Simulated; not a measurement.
# PdCl4K2, PBE with spin-orbit coupling: a self-consistent calculation at fixed positions

Program: an electronic-structure code (development build), plane waves with its own PAW datasets. The cell is strained, with displaced atoms. It was generated, and needn't be a real material.

## Input

Lengths are in Å, energies in eV and positions fractional. Keys for the starting density, mixing and convergence are left out.

```yaml
crystal:
  lattice:
    - [7.005566, -0.090358, -0.143627]
    - [-0.090358, 7.046469, 0.06072]
    - [-0.083528, 0.035312, 4.129583]
  atoms:
    - { symbol: Pd, position: [0.988712, 0.032362, 0.021479], spin: 1, spin_axis: [-0.02022, 0.00855, 0.99976] }
    - { symbol: Cl, position: [0.213039, 0.234957, 0.972778] }
    - { symbol: Cl, position: [0.73646, 0.232604, 0.053808] }
    - { symbol: Cl, position: [0.748059, 0.799913, 0.003102] }
    - { symbol: Cl, position: [0.239934, 0.73007, 0.076818] }
    - { symbol: K, position: [0.481596, 0.017561, 0.450562] }
    - { symbol: K, position: [0.979194, 0.525048, 0.4806] }
kpoints:
  mp_grid: { grid: [3, 3, 4], shift: [0.5, 0.5, 0.5] }
magnetization:
  noncollinear: true
  spin_orbit: true
scf:
  occupations: { method: fermi_dirac }
hamiltonian:
  pseudopotentials: { kind: paw_fr }
  xc: pbe
basis:
  ecutwfc: 420
```

## Result

- Free energy: -14377.2398 eV per cell, -2053.8914 eV per atom (its zero depends on the PAW datasets)
- Energy extrapolated to zero smearing: -14377.2379 eV per cell
- Valence electrons: 64
- k-points at the start of the run: 36
- Spin: spinor wavefunctions, with every site's spin moment under 0.01 μB

Electrons near each atom are the smooth valence density's integral over a sphere (radii in Å: Pd 1.40, Cl 1.28, K 1.40). The spheres may overlap, only waves up to 11 Å⁻¹ are summed, and the values aren't ionic charges.

| Atom | Electrons |
|---|---|
| Pd 1 | 17.44 |
| Cl 2 | 6.40 |
| Cl 3 | 6.25 |
| Cl 4 | 6.25 |
| Cl 5 | 6.17 |
| K 6 | 7.85 |
| K 7 | 7.83 |

Long-wave Fourier components of the smooth valence density, as its integral over the cell times exp(-iG·r), in electrons:

| h k l | d, Å | Re | Im |
|---|---|---|---|
| 0 1 0 | 7.044 | 18.5 | -3.14 |
| 1 0 0 | 7.000 | 17.6 | 1.39 |
| 1 -1 0 | 5.029 | 0.68 | 3.61 |
| 1 1 0 | 4.904 | 1.41 | 0.12 |
| 0 0 1 | 4.127 | 20.2 | -7.80 |
| 1 0 -1 | 3.619 | 13.3 | 1.74 |
| 0 1 1 | 3.586 | 15.5 | -5.89 |
| 0 1 -1 | 3.535 | 13.4 | -0.58 |
| 0 2 0 | 3.522 | 6.89 | -8.50 |
| 2 0 0 | 3.500 | 7.32 | 1.35 |
| 1 0 1 | 3.494 | 13.5 | 0.67 |
| 1 -1 -1 | 3.256 | 22.2 | 3.67 |
| 1 1 -1 | 3.184 | 21.2 | 2.37 |
| 1 -2 0 | 3.179 | 12.8 | 6.88 |

This state isn't known to be the ground state.
